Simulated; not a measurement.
# Ru2SrO6Mg3, PBE: a self-consistent calculation at fixed positions

Program: an electronic-structure code (development build), plane waves with its own PAW datasets. The cell is a known structure type with other elements put in, then strained and with its atoms displaced. It was generated, and needn't be a real material.

## Input

Lengths are in Å, energies in eV and positions fractional. Keys for the starting density, mixing and convergence are left out.

```yaml
crystal:
  lattice:
    - [2.735407, 4.625428, 0.00761]
    - [2.749431, -4.633539, -0.023715]
    - [1.87484, -0.024525, -6.468732]
  atoms:
    - { symbol: Ru, position: [0.315546, 0.68333, 0.007809] }
    - { symbol: Ru, position: [0.657008, 0.346921, 0.982024] }
    - { symbol: Sr, position: [0.01013, 0.016564, 0.007007] }
    - { symbol: O, position: [0.366609, 0.384773, 0.853361] }
    - { symbol: O, position: [0.626909, 0.656182, 0.149229] }
    - { symbol: O, position: [0.713087, 0.044085, 0.83888] }
    - { symbol: O, position: [0.936717, 0.276395, 0.177736] }
    - { symbol: O, position: [0.288696, 0.909511, 0.153395] }
    - { symbol: O, position: [0.067119, 0.731986, 0.820719] }
    - { symbol: Mg, position: [0.843589, 0.189704, 0.524742] }
    - { symbol: Mg, position: [0.163894, 0.812414, 0.495049] }
    - { symbol: Mg, position: [0.476822, 0.48031, 0.508167] }
kpoints:
  mp_grid: { grid: [4, 4, 3], shift: [0.5, 0.5, 0.0] }
magnetization:
  spin_polarized: false
scf:
  occupations: { method: fermi_dirac }
  lower_state_search: "off"
hamiltonian:
  pseudopotentials: { kind: paw }
  xc: pbe
basis:
  ecutwfc: 420
```

## Result

- Free energy: -24471.5917 eV per cell, -2039.2993 eV per atom (its zero depends on the PAW datasets)
- Energy extrapolated to zero smearing: -24471.4423 eV per cell
- Valence electrons: 108
- k-points at the start of the run: 24
- Spin: not polarised

Electrons near each atom are the smooth valence density's integral over a sphere (radii in Å: Ru 1.40, Sr 1.40, O 0.95, Mg 1.40). The spheres may overlap, only waves up to 11 Å⁻¹ are summed, and the values aren't ionic charges.

| Atom | Electrons |
|---|---|
| Ru 1 | 15.91 |
| Ru 2 | 15.16 |
| Sr 3 | 9.28 |
| O 4 | 5.76 |
| O 5 | 5.67 |
| O 6 | 5.70 |
| O 7 | 5.63 |
| O 8 | 5.85 |
| O 9 | 5.66 |
| Mg 10 | 9.06 |
| Mg 11 | 9.01 |
| Mg 12 | 8.89 |

Long-wave Fourier components of the smooth valence density, as its integral over the cell times exp(-iG·r), in electrons:

| h k l | d, Å | Re | Im |
|---|---|---|---|
| 0 0 1 | 6.463 | 27.4 | 2.23 |
| 1 -1 0 | 4.629 | -8.93 | 0.74 |
| 0 1 0 | 4.578 | -6.19 | 1.62 |
| 1 0 0 | 4.574 | -4.23 | -3.01 |
| 0 1 1 | 4.268 | 0.79 | 2.01 |
| 1 0 1 | 4.247 | -8.37 | -0.79 |
| 1 -1 -1 | 3.776 | -6.02 | -1.37 |
| 1 -1 1 | 3.752 | -2.20 | -0.45 |
| 1 0 -1 | 3.370 | -5.12 | 0.27 |
| 0 1 -1 | 3.363 | -5.58 | 3.02 |
| 0 0 2 | 3.232 | 34.3 | -1.89 |
| 0 1 2 | 3.016 | -4.11 | -2.26 |
| 1 0 2 | 3.002 | -5.75 | -4.57 |
| 1 1 1 | 2.719 | -17.4 | -0.64 |

This state isn't known to be the ground state.
